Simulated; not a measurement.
# GeLa2S4Ba, a composed functional: a self-consistent calculation at fixed positions

Program: an electronic-structure code (development build), plane waves with its own PAW datasets. The cell is a known structure type with other elements put in, at an estimated volume. It was generated, and needn't be a real material.

## Input

Lengths are in Å, energies in eV and positions fractional. Keys for the starting density, mixing and convergence are left out.

```yaml
crystal:
  lattice:
    - [-3.55593, 3.55593, 4.175145]
    - [3.55593, -3.55593, 4.175145]
    - [3.55593, 3.55593, -4.175145]
  atoms:
    - { symbol: Ge, position: [0.5, 0.5, 0.0] }
    - { symbol: La, position: [0.75, 0.25, 0.5] }
    - { symbol: La, position: [0.25, 0.75, 0.5] }
    - { symbol: S, position: [0.5323, 0.5323, 0.3766] }
    - { symbol: S, position: [0.4677, 0.8443, 0.0] }
    - { symbol: S, position: [0.1557, 0.1557, 0.6234] }
    - { symbol: S, position: [0.8443, 0.4677, 0.0] }
    - { symbol: Ba, position: [0.0, 0.0, 0.0] }
kpoints:
  mp_grid: { grid: [2, 2, 2], shift: [0, 0, 0] }
magnetization:
  spin_polarized: false
scf:
  occupations: { method: fermi_dirac, width: 0.0166 }
hamiltonian:
  pseudopotentials: { kind: paw }
  xc: { exchange: pbesol, correlation: pbesol, exx: { coeff: 0.425 } }
basis:
  ecutwfc: 420
```

## Result

The hybrid ran on the mesh above. Its free energy and density were then corrected to a 4×4×4 mesh, by adding the change that a PBEsol run showed between the two meshes.

- Free energy: -26192.6024 eV per cell, -3274.0753 eV per atom (its zero depends on the PAW datasets)
- Valence electrons: 70
- k-points at the start of the run: 4
- Spin: not polarised

Electrons near each atom are the smooth valence density's integral over a sphere (radii in Å: Ge 1.40, La 1.40, S 1.32, Ba 1.40). The spheres may overlap, only waves up to 11 Å⁻¹ are summed, and the values aren't ionic charges.

| Atom | Electrons |
|---|---|
| Ge 1 | 13.17 |
| La 2 | 8.25 |
| La 3 | 8.25 |
| S 4 | 5.51 |
| S 5 | 5.51 |
| S 6 | 5.51 |
| S 7 | 5.51 |
| Ba 8 | 7.34 |

Long-wave Fourier components of the smooth valence density, as its integral over the cell times exp(-iG·r), in electrons:

| h k l | d, Å | Re | Im |
|---|---|---|---|
| 0 1 0 | 5.414 | -9.32 | 0.00 |
| 0 1 -1 | 5.414 | -9.32 | 0.00 |
| 1 0 0 | 5.414 | -9.32 | 0.00 |
| 1 0 -1 | 5.414 | -9.32 | 0.00 |
| 0 0 1 | 5.029 | 6.27 | 0.00 |
| 1 -1 0 | 5.029 | 6.27 | 0.00 |
| 1 1 -1 | 4.175 | -1.88 | 0.00 |
| 1 -1 1 | 3.556 | 15.4 | 0.00 |
| 1 -1 -1 | 3.556 | 15.4 | 0.00 |
| 0 2 -1 | 3.212 | 21.9 | 9.57 |
| 1 1 0 | 3.212 | 21.9 | -9.57 |
| 1 1 -2 | 3.212 | 21.9 | -9.57 |
| 2 0 -1 | 3.212 | 21.9 | 9.57 |
| 0 1 1 | 2.972 | -4.63 | 5.68 |

This state isn't known to be the ground state.
